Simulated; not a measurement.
# Ag8S4, PBE: a self-consistent calculation at fixed positions

Program: an electronic-structure code (development build), plane waves with its own PAW datasets. The cell is strained, with displaced atoms. It was generated, and needn't be a real material.

## Input

Lengths are in Å, energies in eV and positions fractional. Keys for the starting density, mixing and convergence are left out.

```yaml
crystal:
  lattice:
    - [3.987591, -0.027349, 0.057245]
    - [-0.038443, 5.727675, -0.002833]
    - [-0.406054, -0.000369, 8.048293]
  atoms:
    - { symbol: Ag, position: [0.742379, 0.003568, 0.301923] }
    - { symbol: Ag, position: [0.764192, 0.546666, 0.199674] }
    - { symbol: Ag, position: [0.282899, 0.970754, 0.700987] }
    - { symbol: Ag, position: [0.210108, 0.493579, 0.804156] }
    - { symbol: Ag, position: [0.279325, 0.292065, 0.438734] }
    - { symbol: Ag, position: [0.18476, 0.770128, 0.070901] }
    - { symbol: Ag, position: [0.736978, 0.672714, 0.565419] }
    - { symbol: Ag, position: [0.752213, 0.181629, 0.960049] }
    - { symbol: S, position: [0.273546, 0.276334, 0.108166] }
    - { symbol: S, position: [0.240719, 0.758848, 0.384807] }
    - { symbol: S, position: [0.748238, 0.731444, 0.879753] }
    - { symbol: S, position: [0.765719, 0.243782, 0.592853] }
kpoints:
  mp_grid: { grid: [5, 3, 3], shift: [0.0, 0.5, 0.0] }
magnetization:
  spin_polarized: false
scf:
  occupations: { method: fermi_dirac }
  lower_state_search: "off"
hamiltonian:
  pseudopotentials: { kind: paw }
  xc: pbe
basis:
  ecutwfc: 420
```

## Result

- Free energy: -64328.5759 eV per cell, -5360.7147 eV per atom (its zero depends on the PAW datasets)
- Energy extrapolated to zero smearing: -64328.5573 eV per cell
- Valence electrons: 176
- k-points at the start of the run: 23
- Spin: not polarised

Electrons near each atom are the smooth valence density's integral over a sphere (radii in Å: Ag 1.40, S 1.32). The spheres may overlap, only waves up to 11 Å⁻¹ are summed, and the values aren't ionic charges.

| Atom | Electrons |
|---|---|
| Ag 1 | 18.20 |
| Ag 2 | 18.31 |
| Ag 3 | 18.10 |
| Ag 4 | 18.22 |
| Ag 5 | 18.34 |
| Ag 6 | 18.43 |
| Ag 7 | 18.30 |
| Ag 8 | 18.25 |
| S 9 | 5.52 |
| S 10 | 5.53 |
| S 11 | 5.59 |
| S 12 | 5.56 |

Long-wave Fourier components of the smooth valence density, as its integral over the cell times exp(-iG·r), in electrons:

| h k l | d, Å | Re | Im |
|---|---|---|---|
| 0 0 1 | 8.053 | 0.44 | -3.15 |
| 0 1 0 | 5.727 | -3.54 | 6.91 |
| 0 1 -1 | 4.669 | -2.74 | 3.42 |
| 0 1 1 | 4.666 | -1.76 | 0.93 |
| 0 0 2 | 4.027 | -1.34 | -3.65 |
| 1 0 0 | 3.985 | 3.44 | 2.18 |
| 1 0 -1 | 3.624 | -13.8 | 2.59 |
| 1 0 1 | 3.522 | 34.6 | -0.52 |
| 0 1 -2 | 3.295 | -28.0 | -12.7 |
| 0 1 2 | 3.293 | 24.9 | -5.93 |
| 1 -1 0 | 3.292 | -4.04 | -4.56 |
| 1 1 0 | 3.251 | -7.56 | 8.52 |
| 1 -1 -1 | 3.079 | -31.5 | 9.25 |
| 1 1 -1 | 3.046 | 24.7 | 11.8 |

This state isn't known to be the ground state.
